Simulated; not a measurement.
# S2H4, a composed functional: a self-consistent calculation at fixed positions

Program: an electronic-structure code (development build), plane waves with its own PAW datasets. The cell is a known structure type with other elements put in, at an estimated volume. It was generated, and needn't be a real material.

## Input

Lengths are in Å, energies in eV and positions fractional. Keys for the starting density, mixing and convergence are left out.

```yaml
crystal:
  lattice:
    - [4.687488, 0.0, 0.0]
    - [-2.343744, 4.059486, 0.0]
    - [0.0, 0.0, 6.123364]
  atoms:
    - { symbol: S, position: [0.3333, 0.6667, 0.25] }
    - { symbol: S, position: [0.6666, 0.3333, 0.75] }
    - { symbol: H, position: [0.0, 0.0, 0.0] }
    - { symbol: H, position: [0.0, 0.0, 0.5] }
    - { symbol: H, position: [0.6667, 0.3333, 0.25] }
    - { symbol: H, position: [0.3334, 0.6667, 0.75] }
kpoints:
  mp_grid: { grid: [3, 3, 2], shift: [0, 0, 0] }
magnetization:
  spin_polarized: false
scf:
  occupations: { method: fermi_dirac }
hamiltonian:
  pseudopotentials: { kind: paw }
  xc:
    exchange: pbe
    correlation: pbe
    exx: { coeff: 0.482, omega: 0.176 }
basis:
  ecutwfc: 420
```

## Result

The hybrid ran on the mesh above. Its free energy and density were then corrected to a 5×5×3 mesh, by adding the change that a PBE run showed between the two meshes.

- Free energy: -1852.3711 eV per cell, -308.7285 eV per atom (its zero depends on the PAW datasets)
- Valence electrons: 16
- k-points at the start of the run: 8
- Spin: not polarised

Electrons near each atom are the smooth valence density's integral over a sphere (radii in Å: S 1.32, H 0.66). The spheres may overlap, only waves up to 11 Å⁻¹ are summed, and the values aren't ionic charges.

| Atom | Electrons |
|---|---|
| S 1 | 4.75 |
| S 2 | 4.75 |
| H 3 | 0.28 |
| H 4 | 0.28 |
| H 5 | 0.29 |
| H 6 | 0.29 |

Long-wave Fourier components of the smooth valence density, as the integral over the cell of the density times exp(-iG·r), in electrons:

| h k l | d, Å | Re | Im |
|---|---|---|---|
| 0 1 0 | 4.059 | -3.18 | 0.00 |
| 1 0 0 | 4.059 | -3.19 | 0.00 |
| 1 -1 0 | 4.059 | -3.19 | 0.00 |
| 0 1 1 | 3.384 | 4.33 | 0.00 |
| 0 1 -1 | 3.384 | -4.33 | 0.00 |
| 1 0 1 | 3.384 | -4.33 | 0.00 |
| 1 0 -1 | 3.384 | 4.33 | 0.00 |
| 1 -1 1 | 3.384 | 4.33 | 0.00 |
| 1 -1 -1 | 3.384 | -4.33 | 0.00 |
| 0 0 2 | 3.062 | -5.20 | 0.00 |
| 0 1 2 | 2.444 | 2.42 | 0.00 |
| 0 1 -2 | 2.444 | 2.42 | 0.00 |
| 1 0 2 | 2.444 | 2.42 | 0.00 |
| 1 0 -2 | 2.444 | 2.42 | 0.00 |

This state isn't known to be the ground state.
